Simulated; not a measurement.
# Ni5PdSe4, a composed functional: a self-consistent calculation at fixed positions

Program: an electronic-structure code (development build), plane waves with its own PAW datasets. The cell is a crystal's, with a point defect. It was generated, and needn't be a real material.

## Input

Lengths are in Å, energies in eV and positions fractional. Keys for the starting density, mixing and convergence are left out.

```yaml
crystal:
  lattice:
    - [3.177874, 1.762763, 2.49366]
    - [-3.114992, 1.733047, 2.436614]
    - [0.011413, -7.007758, 4.941898]
  atoms:
    - { symbol: Ni, position: [0.222436, 0.753036, 0.999449] }
    - { symbol: Ni, position: [0.256818, 0.741066, 0.508119] }
    - { symbol: Ni, position: [0.997796, 0.241915, 0.364447] }
    - { symbol: Ni, position: [0.982248, 0.199383, 0.880765] }
    - { symbol: Pd, position: [0.72396, 0.003957, 0.122223] }
    - { symbol: Ni, position: [0.774249, 0.019877, 0.630145] }
    - { symbol: Se, position: [0.273321, 0.289303, 0.133401] }
    - { symbol: Se, position: [0.245787, 0.259334, 0.633554] }
    - { symbol: Se, position: [0.726296, 0.742393, 0.359203] }
    - { symbol: Se, position: [0.709439, 0.757735, 0.870652] }
kpoints:
  mp_grid: { grid: [4, 4, 2], shift: [0.5, 0.0, 0.0] }
magnetization:
  spin_polarized: false
scf:
  occupations: { method: cold, width: 0.0961 }
  lower_state_search: "off"
hamiltonian:
  pseudopotentials: { kind: paw }
  xc: { exchange: pbe, correlation: pbe }
total_charge: -1
basis:
  ecutwfc: 420
```

## Result

- Free energy: -58035.6270 eV per cell, -5803.5627 eV per atom (its zero depends on the PAW datasets)
- Energy extrapolated to zero smearing: -58035.6264 eV per cell
- Valence electrons: 173
- k-points at the start of the run: 16
- Spin: not polarised

Electrons near each atom are the smooth valence density's integral over a sphere (radii in Å: Ni 1.38, Pd 1.40, Se 1.40). The spheres may overlap, only waves up to 11 Å⁻¹ are summed, and the values aren't ionic charges.

| Atom | Electrons |
|---|---|
| Ni 1 | 17.85 |
| Ni 2 | 17.69 |
| Ni 3 | 17.82 |
| Ni 4 | 17.99 |
| Pd 5 | 17.78 |
| Ni 6 | 17.84 |
| Se 7 | 15.35 |
| Se 8 | 15.31 |
| Se 9 | 15.31 |
| Se 10 | 15.42 |

Long-wave Fourier components of the smooth valence density, as its integral over the cell times exp(-iG·r), in electrons:

| h k l | d, Å | Re | Im |
|---|---|---|---|
| 0 0 1 | 8.575 | 2.49 | -0.16 |
| 1 0 0 | 4.404 | 26.4 | 0.30 |
| 0 1 0 | 4.314 | 31.0 | -1.14 |
| 0 0 2 | 4.287 | 23.5 | -0.55 |
| 1 0 1 | 3.917 | -2.07 | 4.23 |
| 1 0 -1 | 3.917 | -0.56 | -1.42 |
| 0 1 -1 | 3.860 | 3.36 | -5.21 |
| 0 1 1 | 3.848 | 2.56 | 8.01 |
| 1 -1 0 | 3.146 | 17.9 | 58.5 |
| 1 0 2 | 3.072 | -19.5 | -3.90 |
| 1 0 -2 | 3.072 | 22.1 | -52.2 |
| 0 1 -2 | 3.047 | 16.8 | 44.8 |
| 0 1 2 | 3.035 | -17.4 | 10.9 |
| 1 1 0 | 3.021 | -6.33 | 1.11 |

This state isn't known to be the ground state.
